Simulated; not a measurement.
# F6Ti2, r2SCAN: a self-consistent calculation at fixed positions

Program: an electronic-structure code (development build), plane waves with its own PAW datasets. The cell matches entry 1540115 of the Crystallography Open Database, at 1.032 times its volume per atom.

## Input

Lengths are in Å, energies in eV and positions fractional. Keys for the starting density, mixing and convergence are left out.

```yaml
crystal:
  lattice:
    - [2.7459766, 1.58538735, 4.59603652]
    - [-2.7459766, 1.58538735, 4.59603652]
    - [0.0, -3.17078481, 4.59603652]
  atoms:
    - { symbol: F, position: [0.8103, 0.6897, 0.25], spin: 0.0 }
    - { symbol: F, position: [0.25, 0.8103, 0.6897], spin: 0.0 }
    - { symbol: F, position: [0.6897, 0.25, 0.8103], spin: 0.0 }
    - { symbol: F, position: [0.1897, 0.3103, 0.75], spin: 0.0 }
    - { symbol: F, position: [0.75, 0.1897, 0.3103], spin: 0.0 }
    - { symbol: F, position: [0.3103, 0.75, 0.1897], spin: 0.0 }
    - { symbol: Ti, position: [0.0, 0.0, 0.0], spin: 1.0 }
    - { symbol: Ti, position: [0.5, 0.5, 0.5], spin: 1.0 }
kpoints:
  mp_grid: { grid: [4, 4, 4], shift: [0.5, 0.5, 0.5] }
magnetization:
  spin_polarized: true
scf:
  occupations: { method: methfessel_paxton, width: 0.0836 }
hamiltonian:
  pseudopotentials: { kind: paw }
  xc: r2scan
basis:
  ecutwfc: 500
```

## Result

- Free energy: -9879.0150 eV per cell, -1234.8769 eV per atom (its zero depends on the PAW datasets)
- Energy extrapolated to zero smearing: -9879.0157 eV per cell
- Valence electrons: 66
- k-points at the start of the run: 32 (the crystal's symmetry wasn't imposed)
- Spin: collinear
- Total spin moment of the cell: about 2.0 μB

Electrons near each atom are the smooth valence density's integral over a sphere (radii in Å: F 0.96, Ti 1.40). The spheres may overlap, only waves up to 11 Å⁻¹ are summed, and the values aren't ionic charges. The spin moments are the program's own, from other spheres that don't overlap.

| Atom | Electrons | Spin moment, μB |
|---|---|---|
| F 1 | 6.77 | 0.00 |
| F 2 | 6.77 | 0.00 |
| F 3 | 6.77 | 0.01 |
| F 4 | 6.77 | 0.00 |
| F 5 | 6.77 | 0.00 |
| F 6 | 6.77 | 0.01 |
| Ti 7 | 11.36 | 0.74 |
| Ti 8 | 11.36 | 0.74 |

Long-wave Fourier components of the smooth valence density, as its integral over the cell times exp(-iG·r), in electrons:

| h k l | d, Å | Re | Im |
|---|---|---|---|
| 0 0 1 | 4.496 | 0.04 | 0.00 |
| 1 0 0 | 4.496 | -0.04 | 0.00 |
| 0 1 1 | 3.915 | 27.3 | 0.00 |
| 1 0 1 | 3.915 | 27.3 | 0.00 |
| 1 1 0 | 3.915 | 27.3 | 0.00 |
| 1 1 2 | 2.791 | 4.52 | 0.00 |
| 1 2 1 | 2.791 | 4.49 | 0.00 |
| 2 1 1 | 2.791 | 4.52 | 0.00 |
| 0 1 -1 | 2.746 | 1.44 | 0.00 |
| 1 0 -1 | 2.746 | 1.50 | 0.00 |
| 1 -1 0 | 2.746 | 1.44 | 0.00 |
| 1 2 2 | 2.386 | 0.14 | 0.00 |
| 2 2 1 | 2.386 | -0.14 | 0.00 |
| 0 1 2 | 2.357 | 13.5 | 0.00 |

This state isn't known to be the ground state.
